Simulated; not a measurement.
# Co4Tb2, PBE: a self-consistent calculation at fixed positions

Program: an electronic-structure code (development build), plane waves with its own PAW datasets. The cell matches entry 1525492 of the Crystallography Open Database, at 0.991 times its volume per atom.

## Input

Lengths are in Å, energies in eV and positions fractional. Keys for the starting density, mixing and convergence are left out.

```yaml
crystal:
  lattice:
    - [5.074908, 0.0, 0.0]
    - [-2.537454, 4.395, 0.0]
    - [0.0, -2.929997, 4.160956]
  atoms:
    - { symbol: Co, position: [0.5, 0.0, 0.0] }
    - { symbol: Co, position: [0.0, 0.5, 0.0] }
    - { symbol: Co, position: [0.5, 0.5, 0.0] }
    - { symbol: Co, position: [0.5, 0.0, 0.5] }
    - { symbol: Tb, position: [0.125, 0.25, 0.375] }
    - { symbol: Tb, position: [0.875, 0.75, 0.625] }
kpoints:
  mp_grid: { grid: [4, 5, 4], shift: [0.5, 0.5, 0.5] }
magnetization:
  spin_polarized: false
scf:
  occupations: { method: fermi_dirac }
  lower_state_search: "off"
hamiltonian:
  pseudopotentials: { kind: paw }
  xc: pbe
basis:
  ecutwfc: 420
```

## Result

- Free energy: -40382.8961 eV per cell, -6730.4827 eV per atom (its zero depends on the PAW datasets)
- Energy extrapolated to zero smearing: -40382.0563 eV per cell
- Valence electrons: 106
- k-points at the start of the run: 40
- Spin: not polarised

Electrons near each atom are the smooth valence density's integral over a sphere (radii in Å: Co 1.39, Tb 1.40). The spheres may overlap, only waves up to 11 Å⁻¹ are summed, and the values aren't ionic charges.

| Atom | Electrons |
|---|---|
| Co 1 | 16.74 |
| Co 2 | 16.74 |
| Co 3 | 16.74 |
| Co 4 | 16.74 |
| Tb 5 | 17.04 |
| Tb 6 | 17.04 |

Long-wave Fourier components of the smooth valence density, as its integral over the cell times exp(-iG·r), in electrons:

| h k l | d, Å | Re | Im |
|---|---|---|---|
| 0 0 1 | 4.161 | 8.59 | 0.00 |
| 0 1 -1 | 4.146 | -8.60 | 0.00 |
| 1 0 0 | 4.146 | -8.60 | 0.00 |
| 1 -1 0 | 4.146 | -8.60 | 0.00 |
| 0 1 -2 | 2.545 | -20.1 | 0.00 |
| 1 0 1 | 2.545 | -20.1 | 0.00 |
| 1 -1 -1 | 2.545 | -20.1 | 0.00 |
| 1 1 -1 | 2.538 | 20.1 | 0.00 |
| 1 -2 1 | 2.538 | 20.1 | 0.00 |
| 2 -1 0 | 2.538 | 20.1 | 0.00 |
| 0 1 1 | 2.171 | -32.5 | 0.00 |
| 1 0 -2 | 2.171 | -32.5 | 0.00 |
| 1 -1 2 | 2.171 | -32.5 | 0.00 |
| 1 1 0 | 2.166 | -32.4 | 0.00 |

This state isn't known to be the ground state.
